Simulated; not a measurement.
# La3Tl3Na3, a composed functional: a self-consistent calculation at fixed positions

Program: an electronic-structure code (development build), plane waves with its own PAW datasets. The cell is a known structure type with other elements put in, then strained and with its atoms displaced. It was generated, and needn't be a real material.

## Input

Lengths are in Å, energies in eV and positions fractional. Keys for the starting density, mixing and convergence are left out.

```yaml
crystal:
  lattice:
    - [4.153417, 7.170753, 0.030018]
    - [-4.174777, 7.183085, 0.01641]
    - [0.008064, 0.015885, 4.901047]
  atoms:
    - { symbol: La, position: [0.402584, 0.59521, 0.02852] }
    - { symbol: La, position: [0.620022, 0.96057, 0.009336] }
    - { symbol: La, position: [0.97484, 0.431829, 0.989454] }
    - { symbol: Tl, position: [0.995717, 0.985019, 0.017969] }
    - { symbol: Na, position: [0.221667, 0.013229, 0.463991] }
    - { symbol: Na, position: [0.996807, 0.77294, 0.525108] }
    - { symbol: Na, position: [0.765121, 0.233376, 0.486805] }
    - { symbol: Tl, position: [0.675197, 0.668516, 0.501423] }
    - { symbol: Tl, position: [0.339393, 0.335314, 0.525619] }
kpoints:
  mp_grid: { grid: [2, 2, 2], shift: [0, 0, 0] }
magnetization:
  spin_polarized: false
scf:
  occupations: { method: fermi_dirac }
hamiltonian:
  pseudopotentials: { kind: paw }
  xc: { exchange: pbesol, correlation: pbesol, exx: { coeff: 0.203 } }
basis:
  ecutwfc: 420
```

## Result

The hybrid ran on the mesh above. Its free energy and density were then corrected to a 3×3×4 mesh, by adding the change that a PBEsol run showed between the two meshes.

- Free energy: -56978.3348 eV per cell, -6330.9261 eV per atom (its zero depends on the PAW datasets)
- Valence electrons: 99
- k-points at the start of the run: 8
- Spin: not polarised

Electrons near each atom are the smooth valence density's integral over a sphere (radii in Å: La 1.40, Tl 1.40, Na 1.40). The spheres may overlap, only waves up to 11 Å⁻¹ are summed, and the values aren't ionic charges.

| Atom | Electrons |
|---|---|
| La 1 | 8.05 |
| La 2 | 8.08 |
| La 3 | 8.06 |
| Tl 4 | 11.40 |
| Na 5 | 8.32 |
| Na 6 | 8.38 |
| Na 7 | 8.34 |
| Tl 8 | 11.41 |
| Tl 9 | 11.31 |

Long-wave Fourier components of the smooth valence density, as its integral over the cell times exp(-iG·r), in electrons:

| h k l | d, Å | Re | Im |
|---|---|---|---|
| 0 1 0 | 7.213 | 3.50 | 4.04 |
| 1 0 0 | 7.194 | 5.77 | 3.54 |
| 1 1 0 | 7.177 | 3.65 | 1.63 |
| 0 0 1 | 4.901 | -12.0 | -1.79 |
| 1 -1 0 | 4.164 | 16.5 | -1.93 |
| 1 2 0 | 4.154 | 13.5 | -2.20 |
| 2 1 0 | 4.143 | 14.1 | -1.11 |
| 1 0 1 | 4.062 | 5.07 | 1.43 |
| 1 1 1 | 4.060 | 1.34 | -3.25 |
| 0 1 1 | 4.054 | 4.77 | 0.44 |
| 0 1 -1 | 4.053 | 4.33 | 6.79 |
| 1 0 -1 | 4.039 | 5.62 | 0.47 |
| 1 1 -1 | 4.035 | 8.31 | 3.59 |
| 0 2 0 | 3.606 | 2.82 | 2.56 |

This state isn't known to be the ground state.
